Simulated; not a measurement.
# SbO4Gd2, a composed functional: a self-consistent calculation at fixed positions

Program: an electronic-structure code (development build), plane waves with its own PAW datasets. The cell is a known structure type with other elements put in, at an estimated volume. It was generated, and needn't be a real material.

## Input

Lengths are in Å, energies in eV and positions fractional. Keys for the starting density, mixing and convergence are left out.

```yaml
crystal:
  lattice:
    - [0.0, 4.02790476, 0.0]
    - [4.02790476, 0.0, 0.0]
    - [2.01395287, 2.01395287, -6.14638414]
  atoms:
    - { symbol: Sb, position: [0.0, 0.0, 0.0] }
    - { symbol: O, position: [0.5, 0.0, 0.0] }
    - { symbol: O, position: [0.0, 0.5, 0.0] }
    - { symbol: O, position: [0.75, 0.25, 0.5] }
    - { symbol: O, position: [0.25, 0.75, 0.5] }
    - { symbol: Gd, position: [0.34916, 0.34916, 0.30168] }
    - { symbol: Gd, position: [0.65084, 0.65084, 0.69832] }
kpoints:
  mp_grid: { grid: [5, 5, 3], shift: [0.5, 0.5, 0.5] }
magnetization:
  spin_polarized: false
scf:
  occupations: { method: fermi_dirac, width: 0.0403 }
  lower_state_search: "off"
hamiltonian:
  pseudopotentials: { kind: paw }
  xc:
    exchange: { pbe: { weight: 1.0, kappa: 0.905, mu: 0.2478 } }
    correlation: pbe
basis:
  ecutwfc: 420
```

## Result

- Free energy: -27518.3097 eV per cell, -3931.1871 eV per atom (its zero depends on the PAW datasets)
- Energy extrapolated to zero smearing: -27518.1962 eV per cell
- Valence electrons: 75
- k-points at the start of the run: 24
- Spin: not polarised

Electrons near each atom are the smooth valence density's integral over a sphere (radii in Å: Sb 1.40, O 0.95, Gd 1.40). The spheres may overlap, only waves up to 11 Å⁻¹ are summed, and the values aren't ionic charges.

| Atom | Electrons |
|---|---|
| Sb 1 | 13.66 |
| O 2 | 5.78 |
| O 3 | 5.78 |
| O 4 | 5.65 |
| O 5 | 5.65 |
| Gd 6 | 15.87 |
| Gd 7 | 15.87 |

Long-wave Fourier components of the smooth valence density, as its integral over the cell times exp(-iG·r), in electrons:

| h k l | d, Å | Re | Im |
|---|---|---|---|
| 0 0 1 | 6.146 | 2.75 | 0.00 |
| 0 1 0 | 3.828 | -4.14 | 0.00 |
| 0 1 1 | 3.828 | -4.14 | 0.00 |
| 1 0 0 | 3.828 | -4.14 | 0.00 |
| 1 0 1 | 3.828 | -4.14 | 0.00 |
| 0 0 2 | 3.073 | 10.1 | 0.00 |
| 0 1 2 | 2.873 | 27.9 | 0.00 |
| 1 0 2 | 2.873 | 27.9 | 0.00 |
| 0 1 -1 | 2.873 | 27.9 | 0.00 |
| 1 0 -1 | 2.873 | 27.9 | 0.00 |
| 1 -1 0 | 2.848 | 11.1 | 0.00 |
| 1 1 1 | 2.848 | 11.1 | 0.00 |
| 1 -1 1 | 2.584 | 2.01 | 0.00 |
| 1 -1 -1 | 2.584 | 2.01 | 0.00 |

A later search on this cell and these settings reached a state 19 meV per atom lower, so the state above isn't the ground state.
